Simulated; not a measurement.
# N2Nb2, PBE +U: a self-consistent calculation at fixed positions

Program: an electronic-structure code (development build), plane waves with its own PAW datasets. The cell is strained, with displaced atoms. It was generated, and needn't be a real material.

## Input

Lengths are in Å, energies in eV and positions fractional. Keys for the starting density, mixing and convergence are left out.

```yaml
crystal:
  lattice:
    - [2.880877, -0.008119, 0.0225]
    - [-1.44747, 2.539979, -0.02134]
    - [0.041997, -0.021746, 5.518088]
  atoms:
    - { symbol: "N", position: [0.975924, 0.008708, 0.994339] }
    - { symbol: "N", position: [0.0246, 0.011803, 0.48413] }
    - { symbol: Nb, position: [0.334116, 0.688634, 0.23929] }
    - { symbol: Nb, position: [0.680433, 0.327646, 0.759992] }
kpoints:
  mp_grid: { grid: [7, 7, 3], shift: [0.0, 0.0, 0.5] }
magnetization:
  spin_polarized: false
scf:
  occupations: { method: fermi_dirac }
hamiltonian:
  pseudopotentials: { kind: paw }
  xc: pbe
  hubbard:
    projectors: all-electron-ortho-atomic
    sites: [{ species: Nb, l: d, u_eff: 2.6 }]
basis:
  ecutwfc: 420
```

## Result

- Free energy: -9870.4470 eV per cell, -2467.6117 eV per atom (its zero depends on the PAW datasets)
- Energy extrapolated to zero smearing: -9870.4347 eV per cell
- Valence electrons: 36
- k-points at the start of the run: 74
- Spin: not polarised

Electrons near each atom are the smooth valence density's integral over a sphere (radii in Å: N 1.02, Nb 1.40). The spheres may overlap, only waves up to 11 Å⁻¹ are summed, and the values aren't ionic charges.

| Atom | Electrons |
|---|---|
| N 1 | 5.24 |
| N 2 | 5.09 |
| Nb 3 | 12.05 |
| Nb 4 | 11.95 |

Eigenvalues of the Hubbard occupation matrices (for one spin):

- Nb 3 4d: 0.29 0.30 0.44 0.46 0.51
- Nb 4 4d: 0.28 0.30 0.44 0.47 0.51

Long-wave Fourier components of the smooth valence density, as its integral over the cell times exp(-iG·r), in electrons:

| h k l | d, Å | Re | Im |
|---|---|---|---|
| 0 0 1 | 5.518 | 1.36 | -0.29 |
| 0 0 2 | 2.759 | -6.09 | 0.82 |
| 0 1 0 | 2.536 | 1.18 | -0.13 |
| 1 -1 0 | 2.511 | -0.88 | 0.34 |
| 1 0 0 | 2.499 | 0.67 | 0.22 |
| 0 1 -1 | 2.311 | -8.81 | 0.68 |
| 1 -1 1 | 2.300 | 7.01 | 0.65 |
| 0 1 1 | 2.297 | 8.26 | -0.52 |
| 1 0 1 | 2.284 | -8.53 | 1.02 |
| 1 -1 -1 | 2.271 | -7.65 | 0.89 |
| 1 0 -1 | 2.268 | 7.91 | 0.59 |
| 0 1 -2 | 1.874 | 5.66 | -0.86 |
| 1 -1 2 | 1.873 | 8.24 | 0.77 |
| 1 0 2 | 1.861 | 5.87 | 0.45 |

This state isn't known to be the ground state.
